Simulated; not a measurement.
# Sr2Ni2O4, BLYP: a self-consistent calculation at fixed positions

Program: an electronic-structure code (development build), plane waves with its own PAW datasets. The cell is strained, with displaced atoms. It was generated, and needn't be a real material.

## Input

Lengths are in Å, energies in eV and positions fractional. Keys for the starting density, mixing and convergence are left out.

```yaml
crystal:
  lattice:
    - [3.556937, -0.013655, -0.005384]
    - [1.809665, -8.291039, -0.031112]
    - [0.005886, -0.013601, -3.828129]
  atoms:
    - { symbol: Sr, position: [0.331655, 0.324689, 0.764366] }
    - { symbol: Sr, position: [0.694526, 0.669234, 0.279906] }
    - { symbol: Ni, position: [0.075616, 0.878105, 0.697922] }
    - { symbol: Ni, position: [0.983382, 0.122732, 0.253891] }
    - { symbol: O, position: [0.923962, 0.107708, 0.770265] }
    - { symbol: O, position: [0.032619, 0.893139, 0.21072] }
    - { symbol: O, position: [0.156377, 0.661422, 0.745716] }
    - { symbol: O, position: [0.825967, 0.35243, 0.205416] }
kpoints:
  mp_grid: { grid: [5, 2, 5], shift: [0.0, 0.5, 0.0] }
magnetization:
  spin_polarized: false
scf:
  occupations: { method: fermi_dirac, width: 0.1344 }
  lower_state_search: "off"
hamiltonian:
  pseudopotentials: { kind: paw }
  xc: blyp
basis:
  ecutwfc: 420
```

## Result

- Free energy: -21092.0092 eV per cell, -2636.5012 eV per atom (its zero depends on the PAW datasets)
- Energy extrapolated to zero smearing: -21091.8858 eV per cell
- Valence electrons: 80
- k-points at the start of the run: 25
- Spin: not polarised

Electrons near each atom are the smooth valence density's integral over a sphere (radii in Å: Sr 1.40, Ni 1.38, O 0.95). The spheres may overlap, only waves up to 11 Å⁻¹ are summed, and the values aren't ionic charges.

| Atom | Electrons |
|---|---|
| Sr 1 | 8.16 |
| Sr 2 | 8.14 |
| Ni 3 | 18.43 |
| Ni 4 | 18.21 |
| O 5 | 5.71 |
| O 6 | 5.70 |
| O 7 | 5.70 |
| O 8 | 5.67 |

Long-wave Fourier components of the smooth valence density, as its integral over the cell times exp(-iG·r), in electrons:

| h k l | d, Å | Re | Im |
|---|---|---|---|
| 0 1 0 | 8.284 | 19.0 | 0.03 |
| 0 2 0 | 4.142 | -7.67 | 0.04 |
| 0 0 1 | 3.828 | -2.57 | -0.41 |
| 0 1 1 | 3.484 | -14.6 | -5.21 |
| 1 1 0 | 3.483 | 31.6 | -3.08 |
| 1 0 0 | 3.472 | 36.5 | -3.15 |
| 0 1 -1 | 3.466 | 9.31 | -5.12 |
| 1 2 0 | 3.001 | 13.3 | -1.12 |
| 1 -1 0 | 2.980 | 17.7 | -3.55 |
| 0 2 1 | 2.821 | -16.4 | -2.14 |
| 0 2 -1 | 2.802 | 16.5 | -0.18 |
| 0 3 0 | 2.761 | -4.42 | -0.45 |
| 1 1 1 | 2.582 | -23.9 | 1.36 |
| 1 0 1 | 2.574 | 15.8 | -0.33 |

This state isn't known to be the ground state.
